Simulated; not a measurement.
# O4Cd2Cs4, r2SCAN: a self-consistent calculation at fixed positions

Program: an electronic-structure code (development build), plane waves with its own PAW datasets. The cell is a slab in vacuum. It was generated, and needn't be a real material.

## Input

Lengths are in Å, energies in eV and positions fractional. Keys for the starting density, mixing and convergence are left out.

```yaml
crystal:
  lattice:
    - [8.059305, 0.0, 0.0]
    - [0.004827, -6.300448, 0.0]
    - [0.0, 0.0, 15.731379]
  atoms:
    - { symbol: O, position: [0.646362, 0.42938, 0.111138] }
    - { symbol: O, position: [0.480371, 0.933402, 0.291646] }
    - { symbol: O, position: [0.244968, 0.935183, 0.024419] }
    - { symbol: O, position: [0.097891, 0.437948, 0.209517] }
    - { symbol: Cd, position: [0.861967, 0.433091, 0.158547] }
    - { symbol: Cd, position: [0.713624, 0.933222, 0.344347] }
    - { symbol: Cs, position: [0.289556, 0.44079, 0.029892] }
    - { symbol: Cs, position: [0.134114, 0.933405, 0.215407] }
    - { symbol: Cs, position: [0.60342, 0.933452, 0.100655] }
    - { symbol: Cs, position: [0.454046, 0.431926, 0.286148] }
kpoints:
  mp_grid: { grid: [3, 3, 1], shift: [0.0, 0.0, 0.0] }
magnetization:
  spin_polarized: false
scf:
  occupations: { method: fermi_dirac }
  lower_state_search: "off"
hamiltonian:
  pseudopotentials: { kind: paw }
  xc: r2scan
basis:
  ecutwfc: 500
```

## Result

- Free energy: -41550.8472 eV per cell, -4155.0847 eV per atom (its zero depends on the PAW datasets)
- Energy extrapolated to zero smearing: -41550.6584 eV per cell
- Valence electrons: 100
- k-points at the start of the run: 5
- Spin: not polarised

Electrons near each atom are the smooth valence density's integral over a sphere (radii in Å: O 0.95, Cd 1.40, Cs 1.40). The spheres may overlap, only waves up to 11 Å⁻¹ are summed, and the values aren't ionic charges.

| Atom | Electrons |
|---|---|
| O 1 | 5.60 |
| O 2 | 5.50 |
| O 3 | 5.35 |
| O 4 | 5.51 |
| Cd 5 | 19.06 |
| Cd 6 | 18.70 |
| Cs 7 | 6.67 |
| Cs 8 | 6.68 |
| Cs 9 | 6.68 |
| Cs 10 | 6.68 |

Long-wave Fourier components of the smooth valence density, as its integral over the cell times exp(-iG·r), in electrons:

| h k l | d, Å | Re | Im |
|---|---|---|---|
| 0 0 1 | 15.731 | 25.5 | -72.6 |
| 1 0 0 | 8.059 | -6.56 | 16.4 |
| 0 0 2 | 7.866 | -22.6 | -17.0 |
| 1 0 1 | 7.173 | 23.8 | -6.89 |
| 1 0 -1 | 7.173 | -13.6 | -11.9 |
| 0 1 0 | 6.300 | 0.07 | 0.23 |
| 0 1 1 | 5.849 | -18.0 | -7.32 |
| 0 1 -1 | 5.849 | -17.7 | -8.24 |
| 1 0 2 | 5.629 | -5.95 | -26.4 |
| 1 0 -2 | 5.629 | -2.18 | 3.01 |
| 0 0 3 | 5.244 | 5.66 | -4.89 |
| 1 1 0 | 4.965 | -14.6 | -3.80 |
| 1 -1 0 | 4.962 | -13.4 | 8.26 |
| 0 1 2 | 4.917 | -11.9 | 30.3 |

This state isn't known to be the ground state.
